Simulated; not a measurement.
# NbO3Cs, HSE06: a self-consistent calculation at fixed positions

Program: an electronic-structure code (development build), plane waves with its own PAW datasets. The cell is a known structure type with other elements put in, then strained and with its atoms displaced. It was generated, and needn't be a real material.

## Input

Lengths are in Å, energies in eV and positions fractional. Keys for the starting density, mixing and convergence are left out.

```yaml
crystal:
  lattice:
    - [4.155777, -0.016829, -0.000983]
    - [-0.016829, 4.134236, -0.011978]
    - [-0.001, -0.012179, 4.198296]
  atoms:
    - { symbol: Nb, position: [0.509401, 0.535184, 0.496649], spin: 1.0 }
    - { symbol: O, position: [0.513595, 0.502502, 0.062316], spin: 0.0 }
    - { symbol: Cs, position: [0.007262, 0.992896, 0.015644], spin: 0.0 }
    - { symbol: O, position: [0.506911, 0.982393, 0.543356], spin: 0.0 }
    - { symbol: O, position: [0.971064, 0.497688, 0.547238], spin: 0.0 }
kpoints:
  mp_grid: { grid: [3, 3, 3], shift: [0, 0, 0] }
magnetization:
  spin_polarized: true
scf:
  occupations: { method: fermi_dirac, width: 0.0323 }
hamiltonian:
  pseudopotentials: { kind: paw }
  xc: hse06
basis:
  ecutwfc: 420
```

## Result

The hybrid ran on the mesh above. Its free energy and density were then corrected to a 4×4×4 mesh, by adding the change that a PBE run showed between the two meshes.

- Free energy: -11935.5952 eV per cell, -2387.1190 eV per atom (its zero depends on the PAW datasets)
- Valence electrons: 40
- k-points at the start of the run: 14
- Spin: collinear, with every site's spin moment under 0.01 μB

Electrons near each atom are the smooth valence density's integral over a sphere (radii in Å: Nb 1.40, O 0.95, Cs 1.40). The spheres may overlap, only waves up to 11 Å⁻¹ are summed, and the values aren't ionic charges.

| Atom | Electrons |
|---|---|
| Nb 1 | 11.93 |
| O 2 | 5.78 |
| Cs 3 | 6.82 |
| O 4 | 5.77 |
| O 5 | 5.74 |

Long-wave Fourier components of the smooth valence density, as its integral over the cell times exp(-iG·r), in electrons:

| h k l | d, Å | Re | Im |
|---|---|---|---|
| 0 0 1 | 4.198 | -8.96 | 0.21 |
| 1 0 0 | 4.156 | -8.93 | 1.97 |
| 0 1 0 | 4.134 | -8.72 | 2.75 |
| 0 1 -1 | 2.954 | 5.11 | -3.20 |
| 1 0 -1 | 2.954 | 5.45 | -2.88 |
| 1 0 1 | 2.953 | 5.12 | 0.53 |
| 1 -1 0 | 2.943 | 4.80 | 0.41 |
| 0 1 1 | 2.937 | 4.93 | -0.18 |
| 1 1 0 | 2.919 | 4.55 | -3.49 |
| 1 -1 1 | 2.414 | 7.29 | -5.05 |
| 1 -1 -1 | 2.405 | 7.39 | 2.69 |
| 1 1 -1 | 2.402 | 7.31 | 5.91 |
| 1 1 1 | 2.392 | 7.53 | -1.78 |
| 0 0 2 | 2.099 | 12.6 | -5.85 |

This state isn't known to be the ground state.
